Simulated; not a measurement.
# OsNb, PBE: a self-consistent calculation at fixed positions

Program: an electronic-structure code (development build), plane waves with its own PAW datasets. The system is an isolated atom, molecule or cluster in a periodic box.

## Input

Lengths are in Å, energies in eV and positions fractional. Keys for the starting density, mixing and convergence are left out.

```yaml
crystal:
  lattice:
    - [10.431775, 0.0, 0.0]
    - [0.0, 11.848148, 0.0]
    - [0.0, 0.0, 13.933161]
  atoms:
    - { symbol: Os, position: [0.536745633, 0.400707749, 0.345760606], spin: 0.77 }
    - { symbol: Nb, position: [0.463254367, 0.599292251, 0.654239394], spin: 0.07 }
kpoints:
  mp_grid: { grid: [1, 1, 1], shift: [0.0, 0.0, 0.0] }
magnetization:
  spin_polarized: true
scf:
  occupations: { method: fermi_dirac }
hamiltonian:
  pseudopotentials: { kind: paw }
  xc: pbe
basis:
  ecutwfc: 420
```

## Result

- Free energy: -15921.8928 eV per cell, -7960.9464 eV per atom (its zero depends on the PAW datasets)
- Energy extrapolated to zero smearing: -15921.7006 eV per cell
- Valence electrons: 29
- k-points at the start of the run: 1
- Spin: collinear
- Total spin moment of the cell: about -1.0 μB

Electrons near each atom are the smooth valence density's integral over a sphere (radii in Å: Os 1.40, Nb 1.40). The spheres may overlap, only waves up to 11 Å⁻¹ are summed, and the values aren't ionic charges. The spin moments are the program's own, from other spheres that don't overlap.

| Atom | Electrons | Spin moment, μB |
|---|---|---|
| Os 1 | 14.07 | 3.83 |
| Nb 2 | 11.04 | -4.40 |

Long-wave Fourier components of the smooth valence density, as its integral over the cell times exp(-iG·r), in electrons:

| h k l | d, Å | Re | Im |
|---|---|---|---|
| 0 0 1 | 13.933 | -15.9 | -2.65 |
| 0 1 0 | 11.848 | -22.4 | -1.86 |
| 1 0 0 | 10.432 | -26.5 | 0.72 |
| 0 1 1 | 9.026 | -0.57 | 3.13 |
| 0 1 -1 | 9.026 | 25.2 | -1.06 |
| 1 0 1 | 8.351 | 19.5 | 2.08 |
| 1 0 -1 | 8.351 | 9.58 | -2.89 |
| 1 1 0 | 7.830 | 24.1 | 1.18 |
| 1 -1 0 | 7.830 | 17.1 | -2.32 |
| 0 0 2 | 6.967 | -9.09 | 2.84 |
| 1 1 1 | 6.826 | -5.25 | -2.95 |
| 1 1 -1 | 6.826 | -21.2 | 1.64 |
| 1 -1 1 | 6.826 | -25.1 | -0.34 |
| 1 -1 -1 | 6.826 | 6.29 | 2.93 |

This state isn't known to be the ground state.
